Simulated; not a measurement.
# B2Ru, a composed functional: a self-consistent calculation at fixed positions

Program: an electronic-structure code (development build), plane waves with its own PAW datasets. The cell is a crystal's, with a point defect. It was generated, and needn't be a real material.

## Input

Lengths are in Å, energies in eV and positions fractional. Keys for the starting density, mixing and convergence are left out.

```yaml
crystal:
  lattice:
    - [1.527149, 2.602265, -0.006639]
    - [-1.415918, 2.538046, -0.029639]
    - [0.024754, -0.022542, 3.159905]
  atoms:
    - { symbol: B, position: [0.274333, 0.368451, 0.47773] }
    - { symbol: B, position: [0.658043, 0.70182, 0.524779] }
    - { symbol: Ru, position: [0.958361, 0.046844, 0.952864] }
kpoints:
  mp_grid: { grid: [5, 5, 4], shift: [0, 0, 0] }
magnetization:
  spin_polarized: false
scf:
  occupations: { method: fermi_dirac, width: 0.0332 }
hamiltonian:
  pseudopotentials: { kind: paw }
  xc: { exchange: pbe, correlation: pbe, exx: { coeff: 0.36 } }
basis:
  ecutwfc: 420
```

## Result

The hybrid ran on the mesh above. Its free energy and density were then corrected to a 7×7×6 mesh, by adding the change that a PBE run showed between the two meshes.

- Free energy: -6192.0758 eV per cell, -2064.0253 eV per atom (its zero depends on the PAW datasets)
- Valence electrons: 22
- k-points at the start of the run: 51
- Spin: not polarised

Electrons near each atom are the smooth valence density's integral over a sphere (radii in Å: B 1.15, Ru 1.40). The spheres may overlap, only waves up to 11 Å⁻¹ are summed, and the values aren't ionic charges.

| Atom | Electrons |
|---|---|
| B 1 | 3.62 |
| B 2 | 3.70 |
| Ru 3 | 15.82 |

Long-wave Fourier components of the smooth valence density, as its integral over the cell times exp(-iG·r), in electrons:

| h k l | d, Å | Re | Im |
|---|---|---|---|
| 0 0 1 | 3.159 | 6.71 | 3.05 |
| 1 0 0 | 2.601 | 7.36 | 2.02 |
| 1 1 0 | 2.568 | 6.85 | -0.27 |
| 0 1 0 | 2.505 | 6.70 | -2.11 |
| 1 0 1 | 2.015 | 5.11 | 3.13 |
| 1 1 -1 | 2.007 | 6.08 | -1.88 |
| 1 0 -1 | 2.002 | 6.23 | -0.11 |
| 0 1 -1 | 1.983 | 5.32 | -3.29 |
| 1 1 1 | 1.979 | 6.22 | 1.46 |
| 0 1 1 | 1.943 | 5.77 | -0.06 |
| 0 0 2 | 1.580 | 3.28 | 1.97 |
| 2 1 0 | 1.508 | 3.14 | 0.73 |
| 1 -1 0 | 1.470 | 2.46 | 1.53 |
| 1 2 0 | 1.452 | 2.72 | -0.91 |

This state isn't known to be the ground state.
